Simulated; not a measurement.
# Se2AgNi2, r2SCAN +U: a self-consistent calculation at fixed positions

Program: an electronic-structure code (development build), plane waves with its own PAW datasets. The cell is a known structure type with other elements put in, then strained and with its atoms displaced. It was generated, and needn't be a real material.

## Input

Lengths are in Å, energies in eV and positions fractional. Keys for the starting density, mixing and convergence are left out.

```yaml
crystal:
  lattice:
    - [0.178551, 3.819528, 0.007301]
    - [3.921697, 0.178551, -0.009992]
    - [2.06736, 1.986445, -6.286196]
  atoms:
    - { symbol: Se, position: [0.382959, 0.370118, 0.257551] }
    - { symbol: Se, position: [0.627915, 0.516628, 0.757917] }
    - { symbol: Ag, position: [0.996365, 0.055409, 0.929441] }
    - { symbol: Ni, position: [0.759205, 0.236072, 0.513075] }
    - { symbol: Ni, position: [0.210603, 0.764178, 0.523754] }
kpoints:
  mp_grid: { grid: [5, 5, 3], shift: [0.5, 0.0, 0.0] }
magnetization:
  spin_polarized: true
scf:
  occupations: { method: fermi_dirac }
hamiltonian:
  pseudopotentials: { kind: paw }
  xc: r2scan
  hubbard:
    projectors: all-electron-ortho-atomic
    sites: [{ species: Ni, l: d, u: 3.72, j: 0.78 }]
    double_counting: amf
basis:
  ecutwfc: 500
```

## Result

- Free energy: -30251.5638 eV per cell, -6050.3128 eV per atom (its zero depends on the PAW datasets)
- Energy extrapolated to zero smearing: -30251.5536 eV per cell
- Valence electrons: 87
- k-points at the start of the run: 38
- Spin: collinear
- Total spin moment of the cell: about 3.0 μB

Electrons near each atom are the smooth valence density's integral over a sphere (radii in Å: Se 1.40, Ag 1.40, Ni 1.38). The spheres may overlap, only waves up to 11 Å⁻¹ are summed, and the values aren't ionic charges. The spin moments are the program's own, from other spheres that don't overlap.

| Atom | Electrons | Spin moment, μB |
|---|---|---|
| Se 1 | 15.11 | 0.10 |
| Se 2 | 15.41 | 0.04 |
| Ag 3 | 17.95 | 0.02 |
| Ni 4 | 17.51 | 1.38 |
| Ni 5 | 17.43 | 1.24 |

Long-wave Fourier components of the smooth valence density, as its integral over the cell times exp(-iG·r), in electrons:

| h k l | d, Å | Re | Im |
|---|---|---|---|
| 0 0 1 | 6.285 | -17.6 | 11.2 |
| 0 1 1 | 3.739 | 0.32 | -1.52 |
| 0 1 0 | 3.727 | -4.57 | -12.6 |
| 1 0 0 | 3.648 | 1.22 | 1.32 |
| 1 0 1 | 3.640 | -7.72 | 8.01 |
| 0 0 2 | 3.142 | 12.6 | 5.94 |
| 0 1 2 | 2.866 | 32.8 | 10.1 |
| 1 1 1 | 2.862 | 4.87 | 7.49 |
| 0 1 -1 | 2.850 | 15.7 | -5.22 |
| 1 0 -1 | 2.824 | 20.8 | -5.77 |
| 1 0 2 | 2.812 | 24.5 | 7.13 |
| 1 -1 0 | 2.610 | 3.72 | -5.38 |
| 1 1 2 | 2.606 | 28.1 | 1.05 |
| 1 1 0 | 2.604 | 41.9 | 0.73 |

This state isn't known to be the ground state.
